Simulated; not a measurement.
# CsHgF3, r2SCAN: a self-consistent calculation at fixed positions

Program: an electronic-structure code (development build), plane waves with its own PAW datasets. The cell is strained, with displaced atoms. It was generated, and needn't be a real material.

## Input

Lengths are in Å, energies in eV and positions fractional. Keys for the starting density, mixing and convergence are left out.

```yaml
crystal:
  lattice:
    - [4.572042, 0.024949, 0.029096]
    - [0.024949, 4.586642, -0.011548]
    - [0.029096, -0.011548, 4.509729]
  atoms:
    - { symbol: Cs, position: [0.988263, 0.029037, 0.013035] }
    - { symbol: Hg, position: [0.556584, 0.528369, 0.498407] }
    - { symbol: F, position: [0.01074, 0.522115, 0.538875] }
    - { symbol: F, position: [0.451437, 0.970024, 0.497963] }
    - { symbol: F, position: [0.4703, 0.476617, 0.011066] }
kpoints:
  mp_grid: { grid: [4, 4, 4], shift: [0.5, 0.0, 0.0] }
magnetization:
  spin_polarized: false
scf:
  occupations: { method: fermi_dirac, width: 0.0209 }
  lower_state_search: "off"
hamiltonian:
  pseudopotentials: { kind: paw }
  xc: r2scan
basis:
  ecutwfc: 500
```

## Result

- Free energy: -21944.8764 eV per cell, -4388.9753 eV per atom (its zero depends on the PAW datasets)
- Energy extrapolated to zero smearing: -21944.8764 eV per cell
- Valence electrons: 50
- k-points at the start of the run: 32
- Spin: not polarised

Electrons near each atom are the smooth valence density's integral over a sphere (radii in Å: Cs 1.40, Hg 1.40, F 0.96). The spheres may overlap, only waves up to 11 Å⁻¹ are summed, and the values aren't ionic charges.

| Atom | Electrons |
|---|---|
| Cs 1 | 6.69 |
| Hg 2 | 18.51 |
| F 3 | 6.71 |
| F 4 | 6.72 |
| F 5 | 6.69 |

Long-wave Fourier components of the smooth valence density, as the integral over the cell of the density times exp(-iG·r), in electrons:

| h k l | d, Å | Re | Im |
|---|---|---|---|
| 0 1 0 | 4.586 | -16.8 | 2.98 |
| 1 0 0 | 4.572 | -15.6 | 2.36 |
| 0 0 1 | 4.509 | -16.7 | 0.43 |
| 1 1 0 | 3.256 | 9.61 | -6.78 |
| 1 0 1 | 3.231 | 10.1 | -1.61 |
| 0 1 -1 | 3.224 | 10.8 | -4.43 |
| 1 -1 0 | 3.220 | 10.6 | -2.33 |
| 0 1 1 | 3.207 | 10.2 | -6.80 |
| 1 0 -1 | 3.190 | 9.85 | -4.96 |
| 1 1 1 | 2.647 | 6.51 | 6.78 |
| 1 -1 1 | 2.636 | 6.35 | 1.90 |
| 1 1 -1 | 2.633 | 6.96 | 10.3 |
| 1 -1 -1 | 2.605 | 6.04 | 5.44 |
| 0 2 0 | 2.293 | 23.3 | -2.05 |

This state isn't known to be the ground state.
